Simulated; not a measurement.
# H8As4Rb4, r2SCAN: a self-consistent calculation at fixed positions

Program: an electronic-structure code (development build), plane waves with its own PAW datasets. The cell is a known structure type with other elements put in, then strained and with its atoms displaced. It was generated, and needn't be a real material.

## Input

Lengths are in Å, energies in eV and positions fractional. Keys for the starting density, mixing and convergence are left out.

```yaml
crystal:
  lattice:
    - [7.279486, 0.112881, -0.193892]
    - [0.11992, 7.778167, 0.026022]
    - [-0.143778, 0.018163, 5.429426]
  atoms:
    - { symbol: H, position: [0.267788, 0.0449, 0.242498] }
    - { symbol: H, position: [0.752416, 0.96074, 0.766767] }
    - { symbol: H, position: [0.27929, 0.468718, 0.756315] }
    - { symbol: H, position: [0.73361, 0.530156, 0.264929] }
    - { symbol: As, position: [0.152843, 0.875661, 0.222459] }
    - { symbol: As, position: [0.849629, 0.155592, 0.721247] }
    - { symbol: As, position: [0.163669, 0.635107, 0.808004] }
    - { symbol: As, position: [0.866372, 0.349162, 0.254524] }
    - { symbol: Rb, position: [0.383471, 0.406422, 0.289852] }
    - { symbol: Rb, position: [0.642724, 0.604035, 0.730035] }
    - { symbol: Rb, position: [0.35671, 0.100978, 0.737768] }
    - { symbol: Rb, position: [0.636234, 0.921406, 0.291179] }
    - { symbol: H, position: [0.243562, 0.766543, 0.977922] }
    - { symbol: H, position: [0.740212, 0.236313, 0.447412] }
    - { symbol: H, position: [0.747004, 0.23872, 0.969505] }
    - { symbol: H, position: [0.279062, 0.766791, 0.506181] }
kpoints:
  mp_grid: { grid: [3, 3, 4], shift: [0.5, 0.5, 0.5] }
magnetization:
  spin_polarized: false
scf:
  occupations: { method: fermi_dirac }
  lower_state_search: "off"
hamiltonian:
  pseudopotentials: { kind: paw }
  xc: r2scan
basis:
  ecutwfc: 500
```

## Result

- Free energy: -32694.7594 eV per cell, -2043.4225 eV per atom (its zero depends on the PAW datasets)
- Energy extrapolated to zero smearing: -32694.7451 eV per cell
- Valence electrons: 104
- k-points at the start of the run: 18
- Spin: not polarised

Electrons near each atom are the smooth valence density's integral over a sphere (radii in Å: H 0.66, As 1.40, Rb 1.40). The spheres may overlap, only waves up to 11 Å⁻¹ are summed, and the values aren't ionic charges.

| Atom | Electrons |
|---|---|
| H 1 | 0.70 |
| H 2 | 0.65 |
| H 3 | 0.71 |
| H 4 | 0.66 |
| As 5 | 14.18 |
| As 6 | 14.17 |
| As 7 | 14.36 |
| As 8 | 14.14 |
| Rb 9 | 7.48 |
| Rb 10 | 7.48 |
| Rb 11 | 7.48 |
| Rb 12 | 7.49 |
| H 13 | 0.76 |
| H 14 | 0.68 |
| H 15 | 0.63 |
| H 16 | 0.56 |

Long-wave Fourier components of the smooth valence density, as its integral over the cell times exp(-iG·r), in electrons:

| h k l | d, Å | Re | Im |
|---|---|---|---|
| 0 1 0 | 7.775 | 1.10 | -3.11 |
| 1 0 0 | 7.269 | 12.3 | -1.02 |
| 0 0 1 | 5.423 | -0.51 | -0.40 |
| 1 1 0 | 5.395 | 24.6 | -2.67 |
| 1 -1 0 | 5.229 | -23.7 | 2.32 |
| 0 1 1 | 4.465 | -3.23 | 4.33 |
| 1 0 -1 | 4.462 | 5.00 | -6.59 |
| 0 1 -1 | 4.432 | -1.20 | 9.16 |
| 1 0 1 | 4.240 | 4.91 | -9.18 |
| 1 1 -1 | 3.892 | 15.3 | 3.61 |
| 0 2 0 | 3.888 | -1.28 | -0.47 |
| 1 -1 -1 | 3.849 | 8.31 | -4.04 |
| 1 1 1 | 3.761 | -10.5 | 2.84 |
| 1 -1 1 | 3.685 | -18.1 | -4.08 |

This state isn't known to be the ground state.
